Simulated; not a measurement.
# Gd6Cl5C3, r2SCAN: a self-consistent calculation at fixed positions

Program: an electronic-structure code (development build), plane waves with its own PAW datasets. The cell matches entry 1530765 of the Crystallography Open Database, at 1.000 times its volume per atom.

## Input

Lengths are in Å, energies in eV and positions fractional. Keys for the starting density, mixing and convergence are left out.

```yaml
crystal:
  lattice:
    - [0.0, 3.696676, 0.0]
    - [8.343494, -1.848338, 0.0]
    - [-0.402956, 1.848338, -10.068909]
  atoms:
    - { symbol: Gd, position: [0.68483, 0.82338, 0.45372] }
    - { symbol: Gd, position: [0.31517, 0.17662, 0.54628] }
    - { symbol: Cl, position: [0.6265, 0.3805, 0.1275] }
    - { symbol: Cl, position: [0.3735, 0.6195, 0.8725] }
    - { symbol: Cl, position: [0.255, 0.7492, 0.2392] }
    - { symbol: Cl, position: [0.745, 0.2508, 0.7608] }
    - { symbol: Gd, position: [0.04651, 0.43185, 0.33883] }
    - { symbol: Gd, position: [0.95349, 0.56815, 0.66117] }
    - { symbol: C, position: [0.124, 0.877, 0.629] }
    - { symbol: C, position: [0.876, 0.123, 0.371] }
    - { symbol: C, position: [0.5, 0.5, 0.5] }
    - { symbol: Cl, position: [0.0, 0.0, 0.0] }
    - { symbol: Gd, position: [0.4308, 0.07692, 0.21532] }
    - { symbol: Gd, position: [0.5692, 0.92308, 0.78468] }
kpoints:
  mp_grid: { grid: [5, 2, 2], shift: [0.5, 0.0, 0.5] }
magnetization:
  spin_polarized: false
scf:
  occupations: { method: fermi_dirac }
  lower_state_search: standard
hamiltonian:
  pseudopotentials: { kind: paw }
  xc: r2scan
basis:
  ecutwfc: 500
```

## Result

- Free energy: -62222.6831 eV per cell, -4444.4774 eV per atom (its zero depends on the PAW datasets)
- Energy extrapolated to zero smearing: -62222.2568 eV per cell
- Valence electrons: 155
- k-points at the start of the run: 10
- Spin: not polarised

Electrons near each atom are the smooth valence density's integral over a sphere (radii in Å: Gd 1.40, Cl 1.28, C 1.06). The spheres may overlap, only waves up to 11 Å⁻¹ are summed, and the values aren't ionic charges.

| Atom | Electrons |
|---|---|
| Gd 1 | 15.83 |
| Gd 2 | 15.83 |
| Cl 3 | 6.27 |
| Cl 4 | 6.27 |
| Cl 5 | 6.29 |
| Cl 6 | 6.29 |
| Gd 7 | 15.85 |
| Gd 8 | 15.85 |
| C 9 | 3.66 |
| C 10 | 3.66 |
| C 11 | 3.61 |
| Cl 12 | 6.28 |
| Gd 13 | 15.89 |
| Gd 14 | 15.89 |

Long-wave Fourier components of the smooth valence density, as its integral over the cell times exp(-iG·r), in electrons:

| h k l | d, Å | Re | Im |
|---|---|---|---|
| 0 0 1 | 10.069 | -35.6 | 0.00 |
| 0 1 0 | 8.337 | 12.4 | 0.00 |
| 0 1 -1 | 6.551 | 22.4 | 0.00 |
| 0 1 1 | 6.299 | -7.32 | 0.00 |
| 0 0 2 | 5.035 | -17.0 | 0.00 |
| 0 1 -2 | 4.388 | 10.1 | 0.00 |
| 0 1 2 | 4.235 | -8.28 | 0.00 |
| 0 2 0 | 4.168 | 15.4 | 0.00 |
| 0 2 -1 | 3.907 | 6.41 | 0.00 |
| 0 2 1 | 3.798 | 13.5 | 0.00 |
| 1 0 0 | 3.558 | -9.03 | 0.00 |
| 1 -1 1 | 3.558 | -9.03 | 0.00 |
| 1 0 1 | 3.547 | -17.9 | 0.00 |
| 1 -1 0 | 3.547 | -17.9 | 0.00 |

This state isn't known to be the ground state.
